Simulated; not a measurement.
# P2Cr, a composed functional: a self-consistent calculation at fixed positions

Program: an electronic-structure code (development build), plane waves with its own PAW datasets. The cell is a known structure type with other elements put in, at an estimated volume. It was generated, and needn't be a real material.

## Input

Lengths are in Å, energies in eV and positions fractional. Keys for the starting density, mixing and convergence are left out.

```yaml
crystal:
  lattice:
    - [0.0, 2.345964, 2.345964]
    - [2.345964, 0.0, 2.345964]
    - [2.345964, 2.345964, 0.0]
  atoms:
    - { symbol: P, position: [0.25, 0.25, 0.25], spin: 0.0 }
    - { symbol: P, position: [0.75, 0.75, 0.75], spin: 0.0 }
    - { symbol: Cr, position: [0.0, 0.0, 0.0], spin: 3.0 }
kpoints:
  mp_grid: { grid: [7, 7, 7], shift: [0, 0, 0] }
magnetization:
  spin_polarized: true
scf:
  occupations: { method: fermi_dirac, width: 0.0368 }
hamiltonian:
  pseudopotentials: { kind: paw }
  xc: { preset: r2scan0, exx: 0.294 }
basis:
  ecutwfc: 500
```

## Result

- Free energy: -4890.7083 eV per cell, -1630.2361 eV per atom (its zero depends on the PAW datasets)
- Energy extrapolated to zero smearing: -4890.7074 eV per cell
- Valence electrons: 24
- k-points at the start of the run: 20
- Spin: collinear
- Total spin moment of the cell: about 1.1 μB

Electrons near each atom are the smooth valence density's integral over a sphere (radii in Å: P 1.39, Cr 1.40). The spheres may overlap, only waves up to 11 Å⁻¹ are summed, and the values aren't ionic charges. The spin moments are the program's own, from other spheres that don't overlap.

| Atom | Electrons | Spin moment, μB |
|---|---|---|
| P 1 | 7.02 | 0.00 |
| P 2 | 7.02 | 0.00 |
| Cr 3 | 17.05 | 0.85 |

Long-wave Fourier components of the smooth valence density, as the integral over the cell of the density times exp(-iG·r), in electrons:

| h k l | d, Å | Re | Im |
|---|---|---|---|
| 0 0 1 | 2.709 | 9.06 | 0.00 |
| 0 1 0 | 2.709 | 9.06 | 0.00 |
| 1 0 0 | 2.709 | 9.06 | 0.00 |
| 1 1 1 | 2.709 | 9.06 | 0.00 |
| 0 1 1 | 2.346 | 6.16 | 0.00 |
| 1 0 1 | 2.346 | 6.16 | 0.00 |
| 1 1 0 | 2.346 | 6.16 | 0.00 |
| 0 1 -1 | 1.659 | 5.02 | 0.00 |
| 1 0 -1 | 1.659 | 5.02 | 0.00 |
| 1 1 2 | 1.659 | 5.02 | 0.00 |
| 1 2 1 | 1.659 | 5.02 | 0.00 |
| 1 -1 0 | 1.659 | 5.02 | 0.00 |
| 2 1 1 | 1.659 | 5.02 | 0.00 |
| 0 1 2 | 1.415 | 3.91 | 0.00 |

A later search on this cell and these settings reached a state 2.5 meV per atom lower, so the state above isn't the ground state.
